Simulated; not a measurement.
# Zn2Cr4S8, PBE: a self-consistent calculation at fixed positions

Program: an electronic-structure code (development build), plane waves with its own PAW datasets. The cell matches entry 9012048 of the Crystallography Open Database, at 1.020 times its volume per atom.

## Input

Lengths are in Å, energies in eV and positions fractional. Keys for the starting density, mixing and convergence are left out.

```yaml
crystal:
  lattice:
    - [0.0, 5.026335, 5.026335]
    - [5.026335, 0.0, 5.026335]
    - [5.026335, 5.026335, 0.0]
  atoms:
    - { symbol: Zn, position: [0.0, 0.0, 0.0] }
    - { symbol: Zn, position: [0.25, 0.25, 0.25] }
    - { symbol: Cr, position: [0.625, 0.625, 0.625] }
    - { symbol: Cr, position: [0.125, 0.625, 0.625] }
    - { symbol: Cr, position: [0.625, 0.625, 0.125] }
    - { symbol: Cr, position: [0.625, 0.125, 0.625] }
    - { symbol: S, position: [0.3842, 0.3842, 0.3842] }
    - { symbol: S, position: [0.4026, 0.8658, 0.8658] }
    - { symbol: S, position: [0.3842, 0.3842, 0.8474] }
    - { symbol: S, position: [0.8658, 0.4026, 0.8658] }
    - { symbol: S, position: [0.8474, 0.3842, 0.3842] }
    - { symbol: S, position: [0.8658, 0.8658, 0.8658] }
    - { symbol: S, position: [0.3842, 0.8474, 0.3842] }
    - { symbol: S, position: [0.8658, 0.8658, 0.4026] }
kpoints:
  mp_grid: { grid: [3, 3, 3], shift: [0.0, 0.0, 0.0] }
magnetization:
  spin_polarized: false
scf:
  occupations: { method: fermi_dirac }
  lower_state_search: "off"
hamiltonian:
  pseudopotentials: { kind: paw }
  xc: pbe
basis:
  ecutwfc: 420
```

## Result

- Free energy: -27371.5885 eV per cell, -1955.1135 eV per atom (its zero depends on the PAW datasets)
- Energy extrapolated to zero smearing: -27371.1653 eV per cell
- Valence electrons: 128
- k-points at the start of the run: 4
- Spin: not polarised

Electrons near each atom are the smooth valence density's integral over a sphere (radii in Å: Zn 1.40, Cr 1.40, S 1.32). The spheres may overlap, only waves up to 11 Å⁻¹ are summed, and the values aren't ionic charges.

| Atom | Electrons |
|---|---|
| Zn 1 | 11.45 |
| Zn 2 | 11.45 |
| Cr 3 | 13.38 |
| Cr 4 | 13.38 |
| Cr 5 | 13.38 |
| Cr 6 | 13.38 |
| S 7 | 5.41 |
| S 8 | 5.41 |
| S 9 | 5.41 |
| S 10 | 5.41 |
| S 11 | 5.41 |
| S 12 | 5.41 |
| S 13 | 5.41 |
| S 14 | 5.41 |

Long-wave Fourier components of the smooth valence density, as its integral over the cell times exp(-iG·r), in electrons:

| h k l | d, Å | Re | Im |
|---|---|---|---|
| 0 0 1 | 5.804 | -9.12 | 9.12 |
| 0 1 0 | 5.804 | -9.12 | 9.12 |
| 1 0 0 | 5.804 | -9.12 | 9.12 |
| 1 1 1 | 5.804 | -9.12 | -9.12 |
| 1 2 1 | 3.554 | 18.5 | 0.00 |
| 2 1 1 | 3.554 | 18.5 | 0.00 |
| 0 1 -1 | 3.554 | 18.5 | 0.00 |
| 1 0 -1 | 3.554 | 18.5 | 0.00 |
| 1 1 2 | 3.554 | 18.5 | 0.00 |
| 1 -1 0 | 3.554 | 18.5 | 0.00 |
| 0 1 2 | 3.031 | 21.3 | 21.3 |
| 0 2 1 | 3.031 | 21.3 | 21.3 |
| 1 0 2 | 3.031 | 21.3 | 21.3 |
| 1 1 -1 | 3.031 | 21.3 | -21.3 |

This state isn't known to be the ground state.
